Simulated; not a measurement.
# H7ReSe4, r2SCAN: a self-consistent calculation at fixed positions

Program: an electronic-structure code (development build), plane waves with its own PAW datasets. The cell is a crystal's, with a point defect. It was generated, and needn't be a real material.

## Input

Lengths are in Å, energies in eV and positions fractional. Keys for the starting density, mixing and convergence are left out.

```yaml
crystal:
  lattice:
    - [-3.176562, 3.117074, 6.125287]
    - [3.053475, -3.234808, 6.122611]
    - [3.08894, 3.149862, -0.060205]
  atoms:
    - { symbol: H, position: [0.104059, 0.138486, 0.484458] }
    - { symbol: H, position: [0.123239, 0.620732, 0.971953] }
    - { symbol: H, position: [0.637746, 0.131599, 0.025731] }
    - { symbol: Re, position: [0.632296, 0.624625, 0.492538] }
    - { symbol: H, position: [0.373844, 0.376247, 0.525661] }
    - { symbol: H, position: [0.351834, 0.887914, 0.952336] }
    - { symbol: H, position: [0.893493, 0.379473, 0.003121] }
    - { symbol: H, position: [0.852655, 0.860327, 0.506207] }
    - { symbol: Se, position: [0.96391, 0.995322, 0.969452] }
    - { symbol: Se, position: [0.999938, 0.476077, 0.461719] }
    - { symbol: Se, position: [0.502389, 0.017852, 0.503719] }
    - { symbol: Se, position: [0.470603, 0.497183, 0.008903] }
kpoints:
  mp_grid: { grid: [3, 3, 4], shift: [0.5, 0.5, 0.0] }
magnetization:
  spin_polarized: false
scf:
  occupations: { method: fermi_dirac, width: 0.1392 }
  lower_state_search: "off"
hamiltonian:
  pseudopotentials: { kind: paw }
  xc: r2scan
basis:
  ecutwfc: 500
```

## Result

- Free energy: -32885.8082 eV per cell, -2740.4840 eV per atom (its zero depends on the PAW datasets)
- Energy extrapolated to zero smearing: -32885.5720 eV per cell
- Valence electrons: 86
- k-points at the start of the run: 19
- Spin: not polarised

Electrons near each atom are the smooth valence density's integral over a sphere (radii in Å: H 0.66, Re 1.40, Se 1.40). The spheres may overlap, only waves up to 11 Å⁻¹ are summed, and the values aren't ionic charges.

| Atom | Electrons |
|---|---|
| H 1 | 0.41 |
| H 2 | 0.42 |
| H 3 | 0.42 |
| Re 4 | 12.99 |
| H 5 | 0.46 |
| H 6 | 0.40 |
| H 7 | 0.41 |
| H 8 | 0.41 |
| Se 9 | 14.50 |
| Se 10 | 14.62 |
| Se 11 | 14.56 |
| Se 12 | 14.64 |

Long-wave Fourier components of the smooth valence density, as its integral over the cell times exp(-iG·r), in electrons:

| h k l | d, Å | Re | Im |
|---|---|---|---|
| 1 0 0 | 7.200 | -8.13 | 10.0 |
| 0 1 0 | 7.193 | -8.70 | 4.90 |
| 1 1 0 | 6.122 | -1.14 | -5.57 |
| 1 -1 0 | 4.448 | 10.0 | 5.05 |
| 0 0 1 | 4.410 | -10.1 | -1.26 |
| 0 1 -1 | 3.814 | 6.46 | -9.80 |
| 1 0 -1 | 3.761 | 6.38 | -6.73 |
| 1 0 1 | 3.760 | 6.48 | -6.76 |
| 2 1 0 | 3.711 | 6.23 | 2.92 |
| 1 2 0 | 3.708 | 6.30 | 13.2 |
| 0 1 1 | 3.707 | 5.49 | 3.15 |
| 1 1 -1 | 3.626 | 48.5 | 10.5 |
| 2 0 0 | 3.600 | 44.8 | 0.33 |
| 0 2 0 | 3.597 | 46.9 | -6.88 |

This state isn't known to be the ground state.
